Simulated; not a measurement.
# Li2CaF8Hf, PBE: a self-consistent calculation at fixed positions

Program: an electronic-structure code (development build), plane waves with its own PAW datasets. The cell is strained, with displaced atoms. It was generated, and needn't be a real material.

## Input

Lengths are in Å, energies in eV and positions fractional. Keys for the starting density, mixing and convergence are left out.

```yaml
crystal:
  lattice:
    - [-0.003413, 5.154015, -0.034227]
    - [5.183065, -0.003413, -0.002785]
    - [2.592696, 2.610574, -5.31485]
  atoms:
    - { symbol: Li, position: [0.527647, 0.480178, 0.004173] }
    - { symbol: Ca, position: [0.968543, 0.991699, 0.04048] }
    - { symbol: F, position: [0.525792, 0.657234, 0.222056] }
    - { symbol: F, position: [0.303866, 0.739546, 0.80235] }
    - { symbol: F, position: [0.2794, 0.092827, 0.177804] }
    - { symbol: F, position: [0.893123, 0.447282, 0.821354] }
    - { symbol: F, position: [0.021747, 0.654517, 0.31146] }
    - { symbol: F, position: [0.378458, 0.339713, 0.668832] }
    - { symbol: F, position: [0.659263, 0.985796, 0.348781] }
    - { symbol: F, position: [0.981646, 0.985661, 0.663748] }
    - { symbol: Hf, position: [0.237315, 0.742168, 0.507547] }
    - { symbol: Li, position: [0.720005, 0.225402, 0.507757] }
kpoints:
  mp_grid: { grid: [4, 4, 4], shift: [0.0, 0.5, 0.0] }
magnetization:
  spin_polarized: false
scf:
  occupations: { method: fermi_dirac }
  lower_state_search: "off"
hamiltonian:
  pseudopotentials: { kind: paw }
  xc: pbe
basis:
  ecutwfc: 420
```

## Result

- Free energy: -24433.4100 eV per cell, -2036.1175 eV per atom (its zero depends on the PAW datasets)
- Energy extrapolated to zero smearing: -24433.4100 eV per cell
- Valence electrons: 98
- k-points at the start of the run: 32
- Spin: not polarised

Electrons near each atom are the smooth valence density's integral over a sphere (radii in Å: Li 1.40, Ca 1.40, F 0.96, Hf 1.40). The spheres may overlap, only waves up to 11 Å⁻¹ are summed, and the values aren't ionic charges.

| Atom | Electrons |
|---|---|
| Li 1 | 3.40 |
| Ca 2 | 8.90 |
| F 3 | 6.78 |
| F 4 | 6.75 |
| F 5 | 6.77 |
| F 6 | 6.79 |
| F 7 | 6.78 |
| F 8 | 6.74 |
| F 9 | 6.81 |
| F 10 | 6.75 |
| Hf 11 | 24.27 |
| Li 12 | 3.06 |

Long-wave Fourier components of the smooth valence density, as its integral over the cell times exp(-iG·r), in electrons:

| h k l | d, Å | Re | Im |
|---|---|---|---|
| 0 0 1 | 5.296 | -18.3 | -1.13 |
| 1 0 1 | 4.659 | 7.65 | 23.3 |
| 0 1 1 | 4.658 | 7.43 | -26.6 |
| 0 1 0 | 4.654 | 5.54 | 26.2 |
| 1 0 0 | 4.610 | 6.28 | -23.6 |
| 1 -1 0 | 3.657 | -12.5 | -1.52 |
| 1 1 1 | 3.652 | -13.3 | -2.79 |
| 1 -1 1 | 3.022 | 22.0 | -4.06 |
| 1 1 2 | 3.021 | 23.0 | -3.27 |
| 1 -1 -1 | 2.997 | 20.9 | 1.07 |
| 1 1 0 | 2.992 | 25.4 | 4.84 |
| 1 0 2 | 2.931 | -5.78 | -6.82 |
| 0 1 2 | 2.920 | -2.85 | -0.45 |
| 0 1 -1 | 2.917 | -5.92 | -7.62 |

This state isn't known to be the ground state.
